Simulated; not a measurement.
# CrS2Li5Ag2Bi2, PBE: a self-consistent calculation at fixed positions

Program: an electronic-structure code (development build), plane waves with its own PAW datasets. The cell is a stack of two films. It was generated, and needn't be a real material.

## Input

Lengths are in Å, energies in eV and positions fractional. Keys for the starting density, mixing and convergence are left out.

```yaml
crystal:
  lattice:
    - [4.148238, -0.056848, 0.027171]
    - [2.123349, -3.64535, 0.071369]
    - [0.101079, -0.248215, 15.854015]
  atoms:
    - { symbol: Cr, position: [0.303248, 0.125596, 0.182454] }
    - { symbol: S, position: [0.607324, 0.509135, 0.231808] }
    - { symbol: S, position: [0.943092, 0.807037, 0.121994] }
    - { symbol: Li, position: [0.258747, 0.162278, 0.046778] }
    - { symbol: Ag, position: [0.007003, 0.424344, 0.52564] }
    - { symbol: Ag, position: [0.323628, 0.783835, 0.866826] }
    - { symbol: Bi, position: [0.303775, 0.764837, 0.607374] }
    - { symbol: Bi, position: [0.658627, 0.079113, 0.954447] }
    - { symbol: Li, position: [0.662383, 0.075858, 0.441793] }
    - { symbol: Li, position: [0.965597, 0.437679, 0.786077] }
    - { symbol: Li, position: [0.337219, 0.745923, 0.357867] }
    - { symbol: Li, position: [0.630795, 0.132523, 0.699783] }
kpoints:
  mp_grid: { grid: [5, 5, 2], shift: [0.5, 0.5, 0.5] }
magnetization:
  spin_polarized: false
scf:
  occupations: { method: fermi_dirac }
  lower_state_search: "off"
hamiltonian:
  pseudopotentials: { kind: paw }
  xc: pbe
basis:
  ecutwfc: 420
```

## Result

- Free energy: -46178.1179 eV per cell, -3848.1765 eV per atom (its zero depends on the PAW datasets)
- Energy extrapolated to zero smearing: -46177.9496 eV per cell
- Valence electrons: 109
- k-points at the start of the run: 25
- Spin: not polarised

Electrons near each atom are the smooth valence density's integral over a sphere (radii in Å: Cr 1.40, S 1.32, Li 1.40, Ag 1.40, Bi 1.40). The spheres may overlap, only waves up to 11 Å⁻¹ are summed, and the values aren't ionic charges.

| Atom | Electrons |
|---|---|
| Cr 1 | 13.24 |
| S 2 | 5.32 |
| S 3 | 5.28 |
| Li 4 | 3.61 |
| Ag 5 | 18.18 |
| Ag 6 | 18.15 |
| Bi 7 | 12.97 |
| Bi 8 | 13.00 |
| Li 9 | 2.58 |
| Li 10 | 2.60 |
| Li 11 | 2.62 |
| Li 12 | 2.67 |

Long-wave Fourier components of the smooth valence density, as its integral over the cell times exp(-iG·r), in electrons:

| h k l | d, Å | Re | Im |
|---|---|---|---|
| 0 0 1 | 15.847 | 5.20 | 9.19 |
| 0 0 2 | 7.924 | 14.8 | -7.65 |
| 0 0 3 | 5.282 | -28.1 | 33.3 |
| 0 0 4 | 3.962 | -8.26 | 4.63 |
| 1 1 0 | 3.640 | -2.54 | -12.0 |
| 0 1 0 | 3.615 | 6.87 | 5.30 |
| 1 1 1 | 3.568 | 8.18 | 24.2 |
| 1 0 0 | 3.556 | -4.93 | -20.9 |
| 0 1 1 | 3.548 | 8.40 | -0.83 |
| 1 1 -1 | 3.527 | 3.93 | -5.93 |
| 0 1 -1 | 3.500 | 38.4 | 4.04 |
| 1 0 -1 | 3.473 | -20.9 | 0.96 |
| 1 0 1 | 3.466 | -13.9 | 0.21 |
| 1 1 2 | 3.341 | -10.1 | 21.5 |

This state isn't known to be the ground state.
